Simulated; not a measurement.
# Tl4Pt2Se6, a composed functional: a self-consistent calculation at fixed positions

Program: an electronic-structure code (development build), plane waves with its own PAW datasets. The cell is a known structure type with other elements put in, at an estimated volume. It was generated, and needn't be a real material.

## Input

Lengths are in Å, energies in eV and positions fractional. Keys for the starting density, mixing and convergence are left out.

```yaml
crystal:
  lattice:
    - [8.122779, 0.0, 0.0]
    - [0.0, 3.86615, 0.0]
    - [-1.36922, 0.0, 10.492245]
  atoms:
    - { symbol: Tl, position: [0.06445, 0.25, 0.65805] }
    - { symbol: Tl, position: [0.93555, 0.75, 0.34195] }
    - { symbol: Tl, position: [0.74973, 0.25, 0.00293] }
    - { symbol: Tl, position: [0.25027, 0.75, 0.99707] }
    - { symbol: Pt, position: [0.4096, 0.25, 0.33423] }
    - { symbol: Pt, position: [0.5904, 0.75, 0.66577] }
    - { symbol: Se, position: [0.13036, 0.25, 0.19044] }
    - { symbol: Se, position: [0.86964, 0.75, 0.80956] }
    - { symbol: Se, position: [0.45271, 0.25, 0.78917] }
    - { symbol: Se, position: [0.54729, 0.75, 0.21083] }
    - { symbol: Se, position: [0.69076, 0.25, 0.51355] }
    - { symbol: Se, position: [0.30924, 0.75, 0.48645] }
kpoints:
  mp_grid: { grid: [3, 5, 2], shift: [0.0, 0.0, 0.5] }
magnetization:
  spin_polarized: false
scf:
  occupations: { method: cold, width: 0.0114 }
  lower_state_search: "off"
hamiltonian:
  pseudopotentials: { kind: paw }
  xc: { exchange: { rpbe: 0.56, pbe: 0.44 }, correlation: lda }
basis:
  ecutwfc: 420
```

## Result

- Free energy: -104506.3895 eV per cell, -8708.8658 eV per atom (its zero depends on the PAW datasets)
- Energy extrapolated to zero smearing: -104506.3894 eV per cell
- Valence electrons: 184
- k-points at the start of the run: 9
- Spin: not polarised

Electrons near each atom are the smooth valence density's integral over a sphere (radii in Å: Tl 1.40, Pt 1.40, Se 1.40). The spheres may overlap, only waves up to 11 Å⁻¹ are summed, and the values aren't ionic charges.

| Atom | Electrons |
|---|---|
| Tl 1 | 11.21 |
| Tl 2 | 11.21 |
| Tl 3 | 11.19 |
| Tl 4 | 11.19 |
| Pt 5 | 16.80 |
| Pt 6 | 16.80 |
| Se 7 | 15.01 |
| Se 8 | 15.01 |
| Se 9 | 14.94 |
| Se 10 | 14.94 |
| Se 11 | 14.91 |
| Se 12 | 14.91 |

Long-wave Fourier components of the smooth valence density, as its integral over the cell times exp(-iG·r), in electrons:

| h k l | d, Å | Re | Im |
|---|---|---|---|
| 0 0 1 | 10.492 | -18.2 | 0.00 |
| 1 0 0 | 8.055 | -25.8 | 0.00 |
| 1 0 -1 | 6.830 | 34.8 | 0.00 |
| 1 0 1 | 6.024 | -7.40 | 0.00 |
| 0 0 2 | 5.246 | -20.2 | 0.00 |
| 1 0 -2 | 4.682 | 2.50 | 0.00 |
| 1 0 2 | 4.157 | 5.65 | 0.00 |
| 2 0 0 | 4.027 | 6.41 | 0.00 |
| 2 0 -1 | 3.934 | -2.19 | 0.00 |
| 0 1 1 | 3.628 | -5.16 | 0.00 |
| 0 1 -1 | 3.628 | 5.16 | 0.00 |
| 2 0 1 | 3.607 | -10.8 | 0.00 |
| 0 0 3 | 3.497 | -4.45 | 0.00 |
| 1 1 0 | 3.485 | -5.72 | 0.00 |

This state isn't known to be the ground state.
